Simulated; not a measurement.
# Cd4Sb6Cl2, a composed functional: a self-consistent calculation at fixed positions

Program: an electronic-structure code (development build), plane waves with its own PAW datasets. The cell is a known structure type with other elements put in, then strained and with its atoms displaced. It was generated, and needn't be a real material.

## Input

Lengths are in Å, energies in eV and positions fractional. Keys for the starting density, mixing and convergence are left out.

```yaml
crystal:
  lattice:
    - [4.204106, 4.803289, -0.080049]
    - [4.192044, -4.792666, -0.028925]
    - [1.688831, 0.044567, -7.891822]
  atoms:
    - { symbol: Cd, position: [0.138376, 0.863001, 0.998087] }
    - { symbol: Cd, position: [0.812738, 0.127057, 0.503789] }
    - { symbol: Cd, position: [0.660274, 0.324769, 0.927279] }
    - { symbol: Cd, position: [0.35988, 0.666119, 0.415723] }
    - { symbol: Sb, position: [0.176438, 0.083084, 0.686631] }
    - { symbol: Sb, position: [0.08243, 0.171354, 0.172996] }
    - { symbol: Sb, position: [0.017265, 0.445292, 0.94187] }
    - { symbol: Sb, position: [0.456906, 0.042113, 0.463028] }
    - { symbol: Sb, position: [0.42134, 0.300265, 0.272586] }
    - { symbol: Sb, position: [0.318557, 0.403749, 0.753318] }
    - { symbol: Cl, position: [0.605254, 0.8527, 0.940711] }
    - { symbol: Cl, position: [0.853482, 0.634268, 0.460016] }
kpoints:
  mp_grid: { grid: [3, 3, 3], shift: [0.0, 0.0, 0.5] }
magnetization:
  spin_polarized: false
scf:
  occupations: { method: fermi_dirac, width: 0.0222 }
  lower_state_search: "off"
hamiltonian:
  pseudopotentials: { kind: paw }
  xc:
    exchange: { pbe: { weight: 1.0, kappa: 0.641, mu: 0.2237 } }
    correlation: pbesol
basis:
  ecutwfc: 420
```

## Result

- Free energy: -74165.9578 eV per cell, -6180.4965 eV per atom (its zero depends on the PAW datasets)
- Energy extrapolated to zero smearing: -74165.9578 eV per cell
- Valence electrons: 184
- k-points at the start of the run: 14
- Spin: not polarised

Electrons near each atom are the smooth valence density's integral over a sphere (radii in Å: Cd 1.40, Sb 1.40, Cl 1.28). The spheres may overlap, only waves up to 11 Å⁻¹ are summed, and the values aren't ionic charges.

| Atom | Electrons |
|---|---|
| Cd 1 | 18.84 |
| Cd 2 | 18.88 |
| Cd 3 | 18.92 |
| Cd 4 | 18.81 |
| Sb 5 | 13.73 |
| Sb 6 | 13.51 |
| Sb 7 | 13.77 |
| Sb 8 | 14.13 |
| Sb 9 | 13.81 |
| Sb 10 | 13.76 |
| Cl 11 | 6.13 |
| Cl 12 | 6.13 |

Long-wave Fourier components of the smooth valence density, as its integral over the cell times exp(-iG·r), in electrons:

| h k l | d, Å | Re | Im |
|---|---|---|---|
| 0 0 1 | 7.869 | -0.71 | 2.58 |
| 1 0 0 | 6.229 | -3.01 | -28.0 |
| 0 1 0 | 6.228 | 9.65 | -35.6 |
| 1 0 1 | 5.364 | 21.9 | 5.86 |
| 0 1 1 | 5.321 | -10.8 | -8.01 |
| 1 -1 0 | 4.798 | -4.50 | -3.00 |
| 0 1 -1 | 4.539 | -21.8 | 1.82 |
| 1 0 -1 | 4.513 | 27.5 | -8.76 |
| 1 -1 1 | 4.116 | 5.15 | -30.7 |
| 1 1 0 | 4.094 | 25.9 | -0.01 |
| 1 -1 -1 | 4.077 | -4.87 | -29.1 |
| 1 1 1 | 4.015 | 2.66 | -10.2 |
| 0 0 2 | 3.934 | 38.8 | 29.9 |
| 1 0 2 | 3.627 | -0.48 | 2.80 |

This state isn't known to be the ground state.
